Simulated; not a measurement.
# Ti2S6Ba2, r2SCAN: a self-consistent calculation at fixed positions

Program: an electronic-structure code (development build), plane waves with its own PAW datasets. The cell matches entry 7221351 of the Crystallography Open Database, at 1.012 times its volume per atom.

## Input

Lengths are in Å, energies in eV and positions fractional. Keys for the starting density, mixing and convergence are left out.

```yaml
crystal:
  lattice:
    - [6.782369, 0.0, 0.0]
    - [-3.391184, 5.873706, 0.0]
    - [0.0, 0.0, 5.82063]
  atoms:
    - { symbol: Ti, position: [0.0, 0.0, 0.0], spin: 1.0 }
    - { symbol: Ti, position: [0.0, 0.0, 0.5], spin: 1.0 }
    - { symbol: S, position: [0.1655, 0.331, 0.25] }
    - { symbol: S, position: [0.8345, 0.1655, 0.75] }
    - { symbol: S, position: [0.669, 0.8345, 0.25] }
    - { symbol: S, position: [0.8345, 0.669, 0.75] }
    - { symbol: S, position: [0.1655, 0.8345, 0.25] }
    - { symbol: S, position: [0.331, 0.1655, 0.75] }
    - { symbol: Ba, position: [0.3333, 0.6667, 0.75] }
    - { symbol: Ba, position: [0.6666, 0.3333, 0.25] }
kpoints:
  mp_grid: { grid: [3, 3, 3], shift: [0.0, 0.0, 0.5] }
magnetization:
  spin_polarized: true
scf:
  occupations: { method: fermi_dirac, width: 0.0134 }
hamiltonian:
  pseudopotentials: { kind: paw }
  xc: r2scan
basis:
  ecutwfc: 500
```

## Result

- Free energy: -22391.9676 eV per cell, -2239.1968 eV per atom (its zero depends on the PAW datasets)
- Energy extrapolated to zero smearing: -22391.9675 eV per cell
- Valence electrons: 80
- k-points at the start of the run: 8
- Spin: collinear, with every site's spin moment under 0.01 μB

Electrons near each atom are the smooth valence density's integral over a sphere (radii in Å: Ti 1.40, S 1.32, Ba 1.40). The spheres may overlap, only waves up to 11 Å⁻¹ are summed, and the values aren't ionic charges.

| Atom | Electrons |
|---|---|
| Ti 1 | 11.08 |
| Ti 2 | 11.08 |
| S 3 | 5.40 |
| S 4 | 5.40 |
| S 5 | 5.40 |
| S 6 | 5.40 |
| S 7 | 5.40 |
| S 8 | 5.40 |
| Ba 9 | 7.29 |
| Ba 10 | 7.29 |

Long-wave Fourier components of the smooth valence density, as its integral over the cell times exp(-iG·r), in electrons:

| h k l | d, Å | Re | Im |
|---|---|---|---|
| 0 1 0 | 5.874 | 18.4 | 0.00 |
| 1 0 0 | 5.874 | 18.4 | 0.00 |
| 1 -1 0 | 5.874 | 18.4 | 0.00 |
| 0 1 1 | 4.134 | -2.45 | 0.00 |
| 0 1 -1 | 4.134 | 2.45 | 0.00 |
| 1 0 1 | 4.134 | 2.45 | 0.00 |
| 1 0 -1 | 4.134 | -2.45 | 0.00 |
| 1 -1 1 | 4.134 | -2.45 | 0.00 |
| 1 -1 -1 | 4.134 | 2.45 | 0.00 |
| 1 1 0 | 3.391 | 17.4 | 0.00 |
| 1 -2 0 | 3.391 | 17.4 | 0.00 |
| 2 -1 0 | 3.391 | 17.4 | 0.01 |
| 0 2 0 | 2.937 | 3.21 | 0.00 |
| 2 0 0 | 2.937 | 3.22 | 0.00 |

This state isn't known to be the ground state.
